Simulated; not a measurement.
# TmSi2, HSE06: a self-consistent calculation at fixed positions

Program: an electronic-structure code (development build), plane waves with its own PAW datasets. The cell is a known structure type with other elements put in, at an estimated volume. It was generated, and needn't be a real material.

## Input

Lengths are in Å, energies in eV and positions fractional. Keys for the starting density, mixing and convergence are left out.

```yaml
crystal:
  lattice:
    - [1.897988, 3.287412, 0.0]
    - [-1.897988, 3.287412, 0.0]
    - [0.0, 0.0, 4.241853]
  atoms:
    - { symbol: Tm, position: [0.0, 0.0, 0.0] }
    - { symbol: Si, position: [0.3333, 0.3334, 0.5] }
    - { symbol: Si, position: [0.6666, 0.6667, 0.5] }
kpoints:
  mp_grid: { grid: [3, 3, 3], shift: [0, 0, 0] }
magnetization:
  spin_polarized: false
scf:
  occupations: { method: fermi_dirac }
hamiltonian:
  pseudopotentials: { kind: paw }
  xc: hse06
basis:
  ecutwfc: 420
```

## Result

The hybrid ran on the mesh above. Its free energy and density were then corrected to a 6×6×4 mesh, by adding the change that a PBE run showed between the two meshes.

- Free energy: -14182.5537 eV per cell, -4727.5179 eV per atom (its zero depends on the PAW datasets)
- Valence electrons: 31
- Spin: not polarised

Electrons near each atom are the smooth valence density's integral over a sphere (radii in Å: Tm 1.40, Si 1.40). The spheres may overlap, only waves up to 11 Å⁻¹ are summed, and the values aren't ionic charges.

| Atom | Electrons |
|---|---|
| Tm 1 | 20.86 |
| Si 2 | 3.98 |
| Si 3 | 3.98 |

Long-wave Fourier components of the smooth valence density, as its integral over the cell times exp(-iG·r), in electrons:

| h k l | d, Å | Re | Im |
|---|---|---|---|
| 0 0 1 | 4.242 | 14.2 | 0.00 |
| 1 1 0 | 3.287 | 15.1 | 0.00 |
| 0 1 0 | 3.287 | 15.1 | 0.00 |
| 1 0 0 | 3.287 | 15.1 | 0.00 |
| 1 1 1 | 2.598 | 15.0 | 0.00 |
| 1 1 -1 | 2.598 | 15.0 | 0.00 |
| 0 1 1 | 2.598 | 15.0 | 0.00 |
| 0 1 -1 | 2.598 | 15.0 | 0.00 |
| 1 0 1 | 2.598 | 15.0 | 0.00 |
| 1 0 -1 | 2.598 | 15.0 | 0.00 |
| 0 0 2 | 2.121 | 12.5 | 0.00 |
| 1 2 0 | 1.898 | 10.9 | 0.00 |
| 2 1 0 | 1.898 | 10.9 | 0.00 |
| 1 -1 0 | 1.898 | 10.9 | 0.00 |

A later search on this cell and these settings reached a state 111 meV per atom lower, so the state above isn't the ground state.
